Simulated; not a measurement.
# Pb2CoTeO6, PBE: a self-consistent calculation at fixed positions

Program: an electronic-structure code (development build), plane waves with its own PAW datasets. The cell is strained, with displaced atoms. It was generated, and needn't be a real material.

## Input

Lengths are in Å, energies in eV and positions fractional. Keys for the starting density, mixing and convergence are left out.

```yaml
crystal:
  lattice:
    - [-2.824654, 2.902963, 4.125605]
    - [2.853781, -2.839351, 4.101214]
    - [2.821937, 2.836634, -4.080612]
  atoms:
    - { symbol: Pb, position: [0.23155, 0.726852, 0.480994] }
    - { symbol: Pb, position: [0.752653, 0.264707, 0.543333] }
    - { symbol: Co, position: [0.984584, 0.989718, 0.965387] }
    - { symbol: Te, position: [0.516361, 0.514412, 0.030883] }
    - { symbol: O, position: [0.294626, 0.288856, 0.56331] }
    - { symbol: O, position: [0.219448, 0.731306, 0.982981] }
    - { symbol: O, position: [0.750578, 0.7389, 0.479172] }
    - { symbol: O, position: [0.732169, 0.301404, 0.015656] }
    - { symbol: O, position: [0.250615, 0.259112, 0.00469] }
    - { symbol: O, position: [0.732218, 0.738885, 0.024547] }
kpoints:
  mp_grid: { grid: [4, 4, 5], shift: [0.0, 0.0, 0.0] }
magnetization:
  spin_polarized: false
scf:
  occupations: { method: fermi_dirac }
  lower_state_search: "off"
hamiltonian:
  pseudopotentials: { kind: paw }
  xc: pbe
basis:
  ecutwfc: 420
```

## Result

- Free energy: -39315.4552 eV per cell, -3931.5455 eV per atom (its zero depends on the PAW datasets)
- Energy extrapolated to zero smearing: -39315.3713 eV per cell
- Valence electrons: 97
- k-points at the start of the run: 42
- Spin: not polarised

Electrons near each atom are the smooth valence density's integral over a sphere (radii in Å: Pb 1.40, Co 1.39, Te 1.40, O 0.95). The spheres may overlap, only waves up to 11 Å⁻¹ are summed, and the values aren't ionic charges.

| Atom | Electrons |
|---|---|
| Pb 1 | 11.73 |
| Pb 2 | 11.73 |
| Co 3 | 16.44 |
| Te 4 | 15.95 |
| O 5 | 5.70 |
| O 6 | 5.62 |
| O 7 | 5.81 |
| O 8 | 5.86 |
| O 9 | 5.64 |
| O 10 | 5.75 |

Long-wave Fourier components of the smooth valence density, as its integral over the cell times exp(-iG·r), in electrons:

| h k l | d, Å | Re | Im |
|---|---|---|---|
| 1 0 0 | 4.742 | 2.18 | 2.93 |
| 0 1 0 | 4.687 | -4.61 | 2.33 |
| 0 1 -1 | 4.673 | -2.92 | -3.60 |
| 1 0 -1 | 4.656 | 1.78 | -2.75 |
| 1 1 -1 | 4.113 | 17.0 | -5.78 |
| 1 -1 0 | 4.038 | 17.2 | -2.77 |
| 0 0 1 | 4.033 | 16.9 | 2.72 |
| 1 1 0 | 2.903 | 26.5 | 3.15 |
| 2 0 -1 | 2.890 | 26.9 | -3.61 |
| 0 2 -1 | 2.873 | 27.2 | 1.33 |
| 1 -1 1 | 2.869 | 26.4 | -0.56 |
| 1 1 -2 | 2.857 | 25.8 | -0.52 |
| 1 -1 -1 | 2.838 | 26.2 | -0.87 |
| 2 1 -1 | 2.489 | 4.97 | 2.18 |

This state isn't known to be the ground state.
